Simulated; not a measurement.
# Br8Mo2, PBE: a self-consistent calculation at fixed positions

Program: an electronic-structure code (development build), plane waves with its own PAW datasets. The cell is a known structure type with other elements put in, then strained and with its atoms displaced. It was generated, and needn't be a real material.

## Input

Lengths are in Å, energies in eV and positions fractional. Keys for the starting density, mixing and convergence are left out.

```yaml
crystal:
  lattice:
    - [-0.037969, 6.8539, -0.185163]
    - [5.98182, -3.46029, 0.219054]
    - [-0.698913, 3.596663, -6.682934]
  atoms:
    - { symbol: Br, position: [0.180107, 0.217887, 0.843334] }
    - { symbol: Br, position: [0.803696, 0.784472, 0.15459] }
    - { symbol: Br, position: [0.280442, 0.786051, 0.208002] }
    - { symbol: Br, position: [0.722536, 0.248195, 0.804373] }
    - { symbol: Br, position: [0.288151, 0.736752, 0.706775] }
    - { symbol: Br, position: [0.245012, 0.24861, 0.277142] }
    - { symbol: Br, position: [0.725045, 0.24717, 0.290748] }
    - { symbol: Br, position: [0.755949, 0.735539, 0.696641] }
    - { symbol: Mo, position: [0.311589, 0.026125, 0.989135] }
    - { symbol: Mo, position: [0.714164, 0.984177, 0.019806] }
kpoints:
  mp_grid: { grid: [4, 3, 3], shift: [0.5, 0.5, 0.0] }
magnetization:
  spin_polarized: false
scf:
  occupations: { method: fermi_dirac }
  lower_state_search: "off"
hamiltonian:
  pseudopotentials: { kind: paw }
  xc: pbe
basis:
  ecutwfc: 420
```

## Result

- Free energy: -32180.7405 eV per cell, -3218.0740 eV per atom (its zero depends on the PAW datasets)
- Energy extrapolated to zero smearing: -32180.6278 eV per cell
- Valence electrons: 84
- k-points at the start of the run: 18
- Spin: not polarised

Electrons near each atom are the smooth valence density's integral over a sphere (radii in Å: Br 1.40, Mo 1.40). The spheres may overlap, only waves up to 11 Å⁻¹ are summed, and the values aren't ionic charges.

| Atom | Electrons |
|---|---|
| Br 1 | 6.13 |
| Br 2 | 6.18 |
| Br 3 | 6.20 |
| Br 4 | 6.17 |
| Br 5 | 6.14 |
| Br 6 | 6.31 |
| Br 7 | 6.26 |
| Br 8 | 6.11 |
| Mo 9 | 12.94 |
| Mo 10 | 12.90 |

Long-wave Fourier components of the smooth valence density, as its integral over the cell times exp(-iG·r), in electrons:

| h k l | d, Å | Re | Im |
|---|---|---|---|
| 0 0 1 | 6.568 | 28.0 | -0.92 |
| 0 1 0 | 5.918 | 26.0 | -0.86 |
| 1 -1 1 | 5.644 | -1.57 | 0.27 |
| 1 0 0 | 5.426 | -6.48 | 0.86 |
| 1 0 1 | 5.359 | -4.48 | 0.42 |
| 1 -1 0 | 5.207 | -3.64 | 0.15 |
| 0 1 -1 | 4.694 | 24.1 | 0.67 |
| 0 1 1 | 4.149 | 19.3 | -4.12 |
| 1 -1 2 | 3.720 | 3.20 | -1.54 |
| 1 0 -1 | 3.547 | -4.23 | 0.05 |
| 1 0 2 | 3.491 | 1.09 | 1.43 |
| 1 -2 1 | 3.429 | 1.64 | 1.42 |
| 2 -1 1 | 3.423 | -15.4 | 4.41 |
| 1 1 0 | 3.368 | -6.59 | -0.42 |

This state isn't known to be the ground state.
